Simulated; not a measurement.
# O6HfNa2H6, PBEsol: a self-consistent calculation at fixed positions

Program: an electronic-structure code (development build), plane waves with its own PAW datasets. The cell is a slab in vacuum. It was generated, and needn't be a real material.

## Input

Lengths are in Å, energies in eV and positions fractional. Keys for the starting density, mixing and convergence are left out.

```yaml
crystal:
  lattice:
    - [5.742375, 0.0, 0.0]
    - [-0.402095, -8.260688, 0.0]
    - [0.0, 0.0, 12.645736]
  atoms:
    - { symbol: O, position: [0.584272, 0.29229, 0.202561] }
    - { symbol: O, position: [0.867524, 0.997955, 0.197741] }
    - { symbol: O, position: [0.245081, 0.649175, 0.163709] }
    - { symbol: O, position: [0.039379, 0.337934, 0.098611] }
    - { symbol: O, position: [0.75389, 0.631898, 0.099682] }
    - { symbol: O, position: [0.408926, 0.999492, 0.135425] }
    - { symbol: Hf, position: [0.070708, 0.567952, 0.033661] }
    - { symbol: Na, position: [0.727173, 0.899679, 0.03104] }
    - { symbol: Na, position: [0.404628, 0.234881, 0.033044] }
    - { symbol: H, position: [0.719613, 0.369548, 0.196805] }
    - { symbol: H, position: [0.007477, 0.070047, 0.209022] }
    - { symbol: H, position: [0.350214, 0.724132, 0.168933] }
    - { symbol: H, position: [0.897594, 0.284684, 0.100839] }
    - { symbol: H, position: [0.615557, 0.560088, 0.091711] }
    - { symbol: H, position: [0.2625, 0.914777, 0.138732] }
kpoints:
  mp_grid: { grid: [3, 2, 1], shift: [0.0, 0.0, 0.0] }
magnetization:
  spin_polarized: false
scf:
  occupations: { method: fermi_dirac }
  lower_state_search: "off"
hamiltonian:
  pseudopotentials: { kind: paw }
  xc: pbesol
basis:
  ecutwfc: 420
```

## Result

- Free energy: -22003.6162 eV per cell, -1466.9077 eV per atom (its zero depends on the PAW datasets)
- Energy extrapolated to zero smearing: -22003.4768 eV per cell
- Valence electrons: 86
- k-points at the start of the run: 4
- Spin: not polarised

Electrons near each atom are the smooth valence density's integral over a sphere (radii in Å: O 0.95, Hf 1.40, Na 1.40, H 0.66). The spheres may overlap, only waves up to 11 Å⁻¹ are summed, and the values aren't ionic charges.

| Atom | Electrons |
|---|---|
| O 1 | 5.60 |
| O 2 | 5.58 |
| O 3 | 5.91 |
| O 4 | 5.85 |
| O 5 | 5.78 |
| O 6 | 5.58 |
| Hf 7 | 23.97 |
| Na 8 | 8.27 |
| Na 9 | 8.28 |
| H 10 | 1.03 |
| H 11 | 1.00 |
| H 12 | 1.41 |
| H 13 | 1.21 |
| H 14 | 1.02 |
| H 15 | 0.85 |

Long-wave Fourier components of the smooth valence density, as its integral over the cell times exp(-iG·r), in electrons:

| h k l | d, Å | Re | Im |
|---|---|---|---|
| 0 0 1 | 12.646 | 64.8 | -41.5 |
| 0 1 0 | 8.261 | -14.7 | 4.79 |
| 0 1 1 | 6.916 | -16.7 | 7.81 |
| 0 1 -1 | 6.916 | -15.4 | 5.20 |
| 0 0 2 | 6.323 | 25.2 | -48.3 |
| 1 0 0 | 5.736 | 12.6 | -3.49 |
| 1 0 1 | 5.223 | 14.0 | -6.67 |
| 1 0 -1 | 5.223 | 12.3 | -3.71 |
| 0 1 2 | 5.021 | -13.9 | 14.1 |
| 0 1 -2 | 5.021 | -19.2 | 1.01 |
| 1 -1 0 | 4.822 | -19.2 | 0.49 |
| 1 1 0 | 4.607 | -22.0 | 25.6 |
| 1 -1 1 | 4.506 | -16.8 | 8.02 |
| 1 -1 -1 | 4.506 | -16.2 | -6.24 |

This state isn't known to be the ground state.
